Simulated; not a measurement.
# SnSe4Cu2Zn, r2SCAN +U: a self-consistent calculation at fixed positions

Program: an electronic-structure code (development build), plane waves with its own PAW datasets. The cell is a slab in vacuum. It was generated, and needn't be a real material.

## Input

Lengths are in Å, energies in eV and positions fractional. Keys for the starting density, mixing and convergence are left out.

```yaml
crystal:
  lattice:
    - [5.689949, 0.0, 0.0]
    - [2.871663, 6.17936, 0.0]
    - [0.0, 0.0, 12.921442]
  atoms:
    - { symbol: Sn, position: [0.44967, 0.139848, 0.111302], spin: 0.0 }
    - { symbol: Se, position: [0.537495, 0.421626, 0.184597], spin: 0.0 }
    - { symbol: Se, position: [0.864316, 0.749986, 0.090021], spin: 0.0 }
    - { symbol: Se, position: [0.965444, 0.59161, 0.363917], spin: 0.0 }
    - { symbol: Se, position: [0.229741, 0.021259, 0.260605], spin: 0.0 }
    - { symbol: Cu, position: [0.144509, 0.724365, 0.215862], spin: 1.0 }
    - { symbol: Cu, position: [0.724048, 0.54311, 0.026912], spin: -1.0 }
    - { symbol: Zn, position: [0.81247, 0.304354, 0.325484], spin: 0.0 }
kpoints:
  mp_grid: { grid: [4, 3, 1], shift: [0.5, 0.5, 0.0] }
magnetization:
  spin_polarized: true
scf:
  occupations: { method: fermi_dirac }
hamiltonian:
  pseudopotentials: { kind: paw }
  xc: r2scan
  hubbard:
    projectors: all-electron-ortho-atomic
    sites: [{ species: Cu, l: d, u: 6.91, j: 0.53 }]
basis:
  ecutwfc: 500
```

## Result

- Free energy: -44535.9490 eV per cell, -5566.9936 eV per atom (its zero depends on the PAW datasets)
- Energy extrapolated to zero smearing: -44535.8733 eV per cell
- Valence electrons: 128
- k-points at the start of the run: 6
- Spin: collinear
- Total spin moment of the cell: about 0.6 μB

Electrons near each atom are the smooth valence density's integral over a sphere (radii in Å: Sn 1.40, Se 1.40, Cu 1.40, Zn 1.40). The spheres may overlap, only waves up to 11 Å⁻¹ are summed, and the values aren't ionic charges. The spin moments are the program's own, from other spheres that don't overlap.

| Atom | Electrons | Spin moment, μB |
|---|---|---|
| Sn 1 | 12.24 | -0.03 |
| Se 2 | 15.31 | 0.00 |
| Se 3 | 15.35 | 0.01 |
| Se 4 | 14.81 | 0.41 |
| Se 5 | 15.04 | 0.01 |
| Cu 6 | 18.82 | 0.02 |
| Cu 7 | 18.55 | 0.00 |
| Zn 8 | 11.16 | 0.00 |

Long-wave Fourier components of the smooth valence density, as its integral over the cell times exp(-iG·r), in electrons:

| h k l | d, Å | Re | Im |
|---|---|---|---|
| 0 0 1 | 12.921 | 35.4 | -90.5 |
| 0 0 2 | 6.461 | -23.9 | -24.0 |
| 0 1 0 | 6.179 | -26.3 | 16.7 |
| 0 1 1 | 5.575 | 0.62 | 20.7 |
| 0 1 -1 | 5.575 | -16.3 | -0.08 |
| 1 1 0 | 5.177 | -2.38 | -1.74 |
| 1 0 0 | 5.160 | 12.2 | 12.2 |
| 1 1 1 | 4.806 | 0.03 | -8.11 |
| 1 1 -1 | 4.806 | -9.66 | 8.94 |
| 1 0 1 | 4.792 | -23.5 | 4.66 |
| 1 0 -1 | 4.792 | -9.63 | 26.6 |
| 0 1 2 | 4.466 | -4.68 | 0.62 |
| 0 1 -2 | 4.466 | -21.4 | 7.62 |
| 0 0 3 | 4.307 | 8.54 | -5.20 |

This state isn't known to be the ground state.
